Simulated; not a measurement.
# CePd3Co, PBE: a self-consistent calculation at fixed positions

Program: an electronic-structure code (development build), plane waves with its own PAW datasets. The cell is a known structure type with other elements put in, then strained and with its atoms displaced. It was generated, and needn't be a real material.

## Input

Lengths are in Å, energies in eV and positions fractional. Keys for the starting density, mixing and convergence are left out.

```yaml
crystal:
  lattice:
    - [4.071259, 0.055187, 0.030002]
    - [0.055187, 4.327232, 0.045002]
    - [0.030002, 0.045002, 4.136466]
  atoms:
    - { symbol: Ce, position: [0.001172, 0.993288, 0.005398] }
    - { symbol: Pd, position: [0.497838, 0.498787, 0.006787] }
    - { symbol: Pd, position: [0.000472, 0.473968, 0.498872] }
    - { symbol: Pd, position: [0.506581, 0.991396, 0.50165] }
    - { symbol: Co, position: [0.492055, 0.48331, 0.490284] }
kpoints:
  mp_grid: { grid: [5, 4, 4], shift: [0.0, 0.0, 0.0] }
magnetization:
  spin_polarized: false
scf:
  occupations: { method: fermi_dirac }
  lower_state_search: "off"
hamiltonian:
  pseudopotentials: { kind: paw }
  xc: pbe
basis:
  ecutwfc: 420
```

## Result

- Free energy: -32615.4626 eV per cell, -6523.0925 eV per atom (its zero depends on the PAW datasets)
- Energy extrapolated to zero smearing: -32615.3162 eV per cell
- Valence electrons: 83
- k-points at the start of the run: 42
- Spin: not polarised

Electrons near each atom are the smooth valence density's integral over a sphere (radii in Å: Ce 1.40, Pd 1.40, Co 1.39). The spheres may overlap, only waves up to 11 Å⁻¹ are summed, and the values aren't ionic charges.

| Atom | Electrons |
|---|---|
| Ce 1 | 9.53 |
| Pd 2 | 18.10 |
| Pd 3 | 18.18 |
| Pd 4 | 17.89 |
| Co 5 | 19.58 |

Long-wave Fourier components of the smooth valence density, as its integral over the cell times exp(-iG·r), in electrons:

| h k l | d, Å | Re | Im |
|---|---|---|---|
| 0 1 0 | 4.325 | -21.4 | -2.90 |
| 0 0 1 | 4.136 | -21.5 | -1.68 |
| 1 0 0 | 4.070 | -21.5 | -0.42 |
| 0 1 1 | 3.021 | 5.27 | 4.02 |
| 1 1 0 | 3.003 | 5.57 | 0.34 |
| 0 1 -1 | 2.958 | 5.36 | 1.37 |
| 1 -1 0 | 2.926 | 5.63 | 2.16 |
| 1 0 1 | 2.922 | 5.37 | 0.90 |
| 1 0 -1 | 2.880 | 5.40 | -0.90 |
| 1 1 1 | 2.460 | 20.8 | -0.99 |
| 1 1 -1 | 2.402 | 19.9 | 1.41 |
| 1 -1 -1 | 2.393 | 19.7 | -0.71 |
| 1 -1 1 | 2.384 | 19.5 | -3.11 |
| 0 2 0 | 2.163 | 36.3 | 5.98 |

This state isn't known to be the ground state.
